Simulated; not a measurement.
# Ge8Pt4Yb4, PBE: a self-consistent calculation at fixed positions

Program: an electronic-structure code (development build), plane waves with its own PAW datasets. The cell is a known structure type with other elements put in, then strained and with its atoms displaced. It was generated, and needn't be a real material.

## Input

Lengths are in Å, energies in eV and positions fractional. Keys for the starting density, mixing and convergence are left out.

```yaml
crystal:
  lattice:
    - [-0.02132, 8.558587, -0.003734]
    - [4.213426, -0.010515, -0.009291]
    - [2.113556, 4.277506, -7.921791]
  atoms:
    - { symbol: Ge, position: [0.418902, 0.462249, 0.142937] }
    - { symbol: Ge, position: [0.577509, 0.59755, 0.838836] }
    - { symbol: Pt, position: [0.593358, 0.364916, 0.291795] }
    - { symbol: Pt, position: [0.097976, 0.355139, 0.289798] }
    - { symbol: Pt, position: [0.400698, 0.669257, 0.704453] }
    - { symbol: Pt, position: [0.889149, 0.677988, 0.705483] }
    - { symbol: Yb, position: [0.20682, 0.1927, 0.597814] }
    - { symbol: Yb, position: [0.799094, 0.821652, 0.402899] }
    - { symbol: Ge, position: [0.079025, 0.554171, 0.846722] }
    - { symbol: Ge, position: [0.915756, 0.422332, 0.155494] }
    - { symbol: Yb, position: [0.224607, 0.013177, 0.0096] }
    - { symbol: Yb, position: [0.754386, 0.975735, 9.3e-05] }
    - { symbol: Ge, position: [0.554114, 0.213575, 0.600102] }
    - { symbol: Ge, position: [0.84269, 0.244578, 0.60399] }
    - { symbol: Ge, position: [0.462948, 0.797748, 0.406284] }
    - { symbol: Ge, position: [0.150378, 0.792746, 0.399386] }
kpoints:
  mp_grid: { grid: [3, 5, 3], shift: [0.0, 0.0, 0.5] }
magnetization:
  spin_polarized: false
scf:
  occupations: { method: fermi_dirac }
  lower_state_search: "off"
hamiltonian:
  pseudopotentials: { kind: paw }
  xc: pbe
basis:
  ecutwfc: 420
```

## Result

- Free energy: -139642.5786 eV per cell, -8727.6612 eV per atom (its zero depends on the PAW datasets)
- Energy extrapolated to zero smearing: -139642.3357 eV per cell
- Valence electrons: 280
- k-points at the start of the run: 23
- Spin: not polarised

Electrons near each atom are the smooth valence density's integral over a sphere (radii in Å: Ge 1.40, Pt 1.40, Yb 1.40). The spheres may overlap, only waves up to 11 Å⁻¹ are summed, and the values aren't ionic charges.

| Atom | Electrons |
|---|---|
| Ge 1 | 13.26 |
| Ge 2 | 13.38 |
| Pt 3 | 17.42 |
| Pt 4 | 17.40 |
| Pt 5 | 17.45 |
| Pt 6 | 17.41 |
| Yb 7 | 22.19 |
| Yb 8 | 22.24 |
| Ge 9 | 13.35 |
| Ge 10 | 13.45 |
| Yb 11 | 22.05 |
| Yb 12 | 22.03 |
| Ge 13 | 13.43 |
| Ge 14 | 13.44 |
| Ge 15 | 13.49 |
| Ge 16 | 13.27 |

Long-wave Fourier components of the smooth valence density, as its integral over the cell times exp(-iG·r), in electrons:

| h k l | d, Å | Re | Im |
|---|---|---|---|
| 0 0 1 | 7.915 | -22.2 | -0.13 |
| 1 0 1 | 7.532 | 7.80 | -3.71 |
| 1 0 0 | 7.526 | 5.61 | 2.35 |
| 1 0 2 | 4.494 | -9.53 | 0.18 |
| 1 0 -1 | 4.490 | -2.44 | 0.63 |
| 2 0 1 | 4.279 | -24.0 | -6.18 |
| 0 1 1 | 4.076 | -10.0 | 2.54 |
| 0 1 0 | 4.067 | -8.18 | 5.52 |
| 0 0 2 | 3.958 | 3.14 | -4.73 |
| 1 -1 0 | 3.788 | 20.0 | 5.16 |
| 1 1 1 | 3.773 | 11.7 | -4.55 |
| 2 0 2 | 3.766 | -15.4 | 2.84 |
| 2 0 0 | 3.763 | -17.7 | -4.37 |
| 1 -1 -1 | 3.421 | -3.40 | 4.30 |

This state isn't known to be the ground state.
